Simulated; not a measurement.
# InPrAu2, PBE +U: a self-consistent calculation at fixed positions

Program: an electronic-structure code (development build), plane waves with its own PAW datasets. The cell is a known structure type with other elements put in, then strained and with its atoms displaced. It was generated, and needn't be a real material.

## Input

Lengths are in Å, energies in eV and positions fractional. Keys for the starting density, mixing and convergence are left out.

```yaml
crystal:
  lattice:
    - [-0.018499, 3.527619, 3.578]
    - [3.504147, -0.020193, 3.579694]
    - [3.414248, 3.439414, 0.069706]
  atoms:
    - { symbol: In, position: [0.03889, 0.987344, 0.969427], spin: 0.0 }
    - { symbol: Pr, position: [0.49413, 0.50097, 0.535244], spin: 2.0 }
    - { symbol: Au, position: [0.174776, 0.287319, 0.233755], spin: 0.0 }
    - { symbol: Au, position: [0.739662, 0.728668, 0.779114], spin: 0.0 }
kpoints:
  mp_grid: { grid: [5, 5, 5], shift: [0.5, 0.0, 0.5] }
magnetization:
  spin_polarized: true
scf:
  occupations: { method: fermi_dirac }
hamiltonian:
  pseudopotentials: { kind: paw }
  xc: pbe
  hubbard:
    projectors: all-electron-ortho-atomic
    sites: [{ species: Pr, l: f, u_eff: 5.21 }]
basis:
  ecutwfc: 420
```

## Result

- Free energy: -38832.5200 eV per cell, -9708.1300 eV per atom (its zero depends on the PAW datasets)
- Energy extrapolated to zero smearing: -38832.4905 eV per cell
- Valence electrons: 64
- k-points at the start of the run: 63
- Spin: collinear
- Total spin moment of the cell: about 2.1 μB

Electrons near each atom are the smooth valence density's integral over a sphere (radii in Å: In 1.40, Pr 1.40, Au 1.40). The spheres may overlap, only waves up to 11 Å⁻¹ are summed, and the values aren't ionic charges. The spin moments are the program's own, from other spheres that don't overlap.

| Atom | Electrons | Spin moment, μB |
|---|---|---|
| In 1 | 11.51 | 0.00 |
| Pr 2 | 10.52 | 1.97 |
| Au 3 | 17.98 | 0.00 |
| Au 4 | 17.93 | 0.00 |

Eigenvalues of the Hubbard occupation matrices (spin up; spin down):

- Pr 2 4f: 0.01 0.01 0.01 0.01 0.02 0.99 1.00; 0.01 0.01 0.01 0.01 0.01 0.01 0.01

Long-wave Fourier components of the smooth valence density, as its integral over the cell times exp(-iG·r), in electrons:

| h k l | d, Å | Re | Im |
|---|---|---|---|
| 0 1 0 | 4.087 | -3.83 | 1.08 |
| 1 0 0 | 4.083 | 6.87 | -1.00 |
| 1 1 1 | 4.053 | -2.92 | 0.93 |
| 0 0 1 | 3.948 | 5.63 | 3.31 |
| 1 1 0 | 3.543 | -10.7 | -7.01 |
| 1 0 1 | 3.492 | -9.04 | -7.34 |
| 0 1 1 | 3.467 | -11.5 | 3.13 |
| 2 1 1 | 2.512 | 26.6 | 5.91 |
| 1 2 1 | 2.504 | 29.5 | 2.35 |
| 1 -1 0 | 2.500 | 27.0 | 3.83 |
| 0 1 -1 | 2.463 | 28.0 | -0.03 |
| 1 0 -1 | 2.452 | 27.3 | 4.15 |
| 1 1 2 | 2.422 | 27.0 | 2.25 |
| 2 2 1 | 2.147 | 4.87 | 0.85 |

This state isn't known to be the ground state. An open f shell has many self-consistent states, and a run often ends in a higher one.
